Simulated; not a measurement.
# Fe2Rb2S4, r2SCAN: a self-consistent calculation at fixed positions

Program: an electronic-structure code (development build), plane waves with its own PAW datasets. The cell matches entry 1008341 of the Crystallography Open Database, at 0.974 times its volume per atom.

## Input

Lengths are in Å, energies in eV and positions fractional. Keys for the starting density, mixing and convergence are left out.

```yaml
crystal:
  lattice:
    - [3.5906326, 5.82926441, 0.0]
    - [3.5906326, -5.82926441, 0.0]
    - [2.02550336, 0.0, -5.01329625]
  atoms:
    - { symbol: Fe, position: [0.0, 0.0, 0.75] }
    - { symbol: Fe, position: [0.0, 0.0, 0.25] }
    - { symbol: Rb, position: [0.355, 0.645, 0.75] }
    - { symbol: Rb, position: [0.645, 0.355, 0.25] }
    - { symbol: S, position: [0.312, 0.106, 0.9] }
    - { symbol: S, position: [0.894, 0.688, 0.6] }
    - { symbol: S, position: [0.688, 0.894, 0.1] }
    - { symbol: S, position: [0.106, 0.312, 0.4] }
kpoints:
  mp_grid: { grid: [3, 3, 4], shift: [0.5, 0.5, 0.0] }
magnetization:
  spin_polarized: true
scf:
  occupations: { method: methfessel_paxton, width: 0.2958 }
hamiltonian:
  pseudopotentials: { kind: paw }
  xc: r2scan
basis:
  ecutwfc: 500
```

## Result

- Free energy: -19159.2772 eV per cell, -2394.9096 eV per atom (its zero depends on the PAW datasets)
- Energy extrapolated to zero smearing: -19159.2778 eV per cell
- Valence electrons: 74
- k-points at the start of the run: 19 (the crystal's symmetry wasn't imposed)
- Spin: collinear
- Total spin moment of the cell: about 0.0 μB

Electrons near each atom are the smooth valence density's integral over a sphere (radii in Å: Fe 1.40, Rb 1.40, S 1.32). The spheres may overlap, only waves up to 11 Å⁻¹ are summed, and the values aren't ionic charges. The spin moments are the program's own, from other spheres that don't overlap.

| Atom | Electrons | Spin moment, μB |
|---|---|---|
| Fe 1 | 15.65 | -3.35 |
| Fe 2 | 15.65 | 3.35 |
| Rb 3 | 7.46 | 0.00 |
| Rb 4 | 7.46 | 0.00 |
| S 5 | 5.37 | 0.00 |
| S 6 | 5.37 | 0.00 |
| S 7 | 5.37 | -0.01 |
| S 8 | 5.37 | 0.00 |

Long-wave Fourier components of the smooth valence density, as its integral over the cell times exp(-iG·r), in electrons:

| h k l | d, Å | Re | Im |
|---|---|---|---|
| 1 -1 0 | 5.829 | 30.5 | 0.00 |
| 0 1 0 | 5.782 | 24.0 | 0.00 |
| 1 0 0 | 5.782 | 24.0 | 0.00 |
| 0 1 1 | 4.600 | -3.08 | 0.00 |
| 1 0 1 | 4.600 | 3.08 | 0.00 |
| 1 -1 1 | 3.801 | -2.08 | 0.00 |
| 1 -1 -1 | 3.801 | 2.08 | 0.00 |
| 1 -2 0 | 3.356 | 31.3 | 0.00 |
| 2 -1 0 | 3.356 | 31.3 | 0.00 |
| 1 1 0 | 3.329 | 22.5 | 0.00 |
| 0 1 -1 | 3.294 | 14.3 | 0.00 |
| 1 0 -1 | 3.294 | -14.3 | 0.00 |
| 1 -2 -1 | 3.070 | 3.03 | 0.00 |
| 2 -1 1 | 3.070 | -3.03 | 0.00 |

This state isn't known to be the ground state.
